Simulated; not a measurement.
# Y2B4Ru6, a composed functional: a self-consistent calculation at fixed positions

Program: an electronic-structure code (development build), plane waves with its own PAW datasets. The cell is a slab in vacuum. It was generated, and needn't be a real material.

## Input

Lengths are in Å, energies in eV and positions fractional. Keys for the starting density, mixing and convergence are left out.

```yaml
crystal:
  lattice:
    - [5.310136, 0.0, 0.0]
    - [-2.673377, -5.442418, 0.0]
    - [0.0, 0.0, 21.22229773]
  atoms:
    - { symbol: "Y", position: [0.039319, 0.005901, 0.40563143] }
    - { symbol: "Y", position: [0.831001, 0.626259, 0.51890207] }
    - { symbol: B, position: [0.581267, 0.174754, 0.43784387] }
    - { symbol: B, position: [0.447743, 0.879579, 0.55901812] }
    - { symbol: B, position: [0.202775, 0.447717, 0.47527349] }
    - { symbol: B, position: [0.048762, 0.126256, 0.59947787] }
    - { symbol: Ru, position: [0.410064, 0.791915, 0.46921323] }
    - { symbol: Ru, position: [0.266499, 0.515685, 0.57406472] }
    - { symbol: Ru, position: [0.983341, 0.429948, 0.40052214] }
    - { symbol: Ru, position: [0.827777, 0.166243, 0.51757427] }
    - { symbol: Ru, position: [0.48902, 0.437441, 0.40634812] }
    - { symbol: Ru, position: [0.289365, 0.151268, 0.52116542] }
kpoints:
  mp_grid: { grid: [4, 4, 1], shift: [0.0, 0.0, 0.0] }
magnetization:
  spin_polarized: false
scf:
  occupations: { method: fermi_dirac }
  lower_state_search: "off"
hamiltonian:
  pseudopotentials: { kind: paw }
  xc: { exchange: rpw86, correlation: pbe }
efield:
  axis: 3
  dipole_correction: true
basis:
  ecutwfc: 420
```

## Result

- Free energy: -43931.3127 eV per cell, -3660.9427 eV per atom (its zero depends on the PAW datasets)
- Energy extrapolated to zero smearing: -43931.1113 eV per cell
- Valence electrons: 130
- k-points at the start of the run: 10
- Spin: not polarised

Electrons near each atom are the smooth valence density's integral over a sphere (radii in Å: Y 1.40, B 1.15, Ru 1.40). The spheres may overlap, only waves up to 11 Å⁻¹ are summed, and the values aren't ionic charges.

| Atom | Electrons |
|---|---|
| Y 1 | 9.10 |
| Y 2 | 9.05 |
| B 3 | 3.25 |
| B 4 | 3.14 |
| B 5 | 3.86 |
| B 6 | 2.68 |
| Ru 7 | 15.86 |
| Ru 8 | 15.52 |
| Ru 9 | 15.45 |
| Ru 10 | 15.72 |
| Ru 11 | 15.50 |
| Ru 12 | 15.65 |

Long-wave Fourier components of the smooth valence density, as the integral over the cell of the density times exp(-iG·r), in electrons:

| h k l | d, Å | Re | Im |
|---|---|---|---|
| 0 0 1 | 21.222 | -117 | -13.6 |
| 0 0 2 | 10.611 | 85.1 | 20.1 |
| 0 0 3 | 7.074 | -45.3 | -16.1 |
| 0 1 0 | 5.442 | -15.4 | -16.7 |
| 0 0 4 | 5.306 | 11.2 | 3.75 |
| 0 1 1 | 5.272 | 8.48 | 19.9 |
| 0 1 -1 | 5.272 | 14.4 | 8.94 |
| 0 1 2 | 4.843 | 2.39 | -16.6 |
| 0 1 -2 | 4.843 | -4.89 | -0.47 |
| 1 -1 0 | 4.779 | -0.04 | 16.7 |
| 1 0 0 | 4.766 | 0.55 | -18.0 |
| 1 -1 1 | 4.662 | -3.77 | -15.5 |
| 1 -1 -1 | 4.662 | 5.81 | -14.8 |
| 1 0 1 | 4.650 | 4.67 | 14.8 |

This state isn't known to be the ground state.
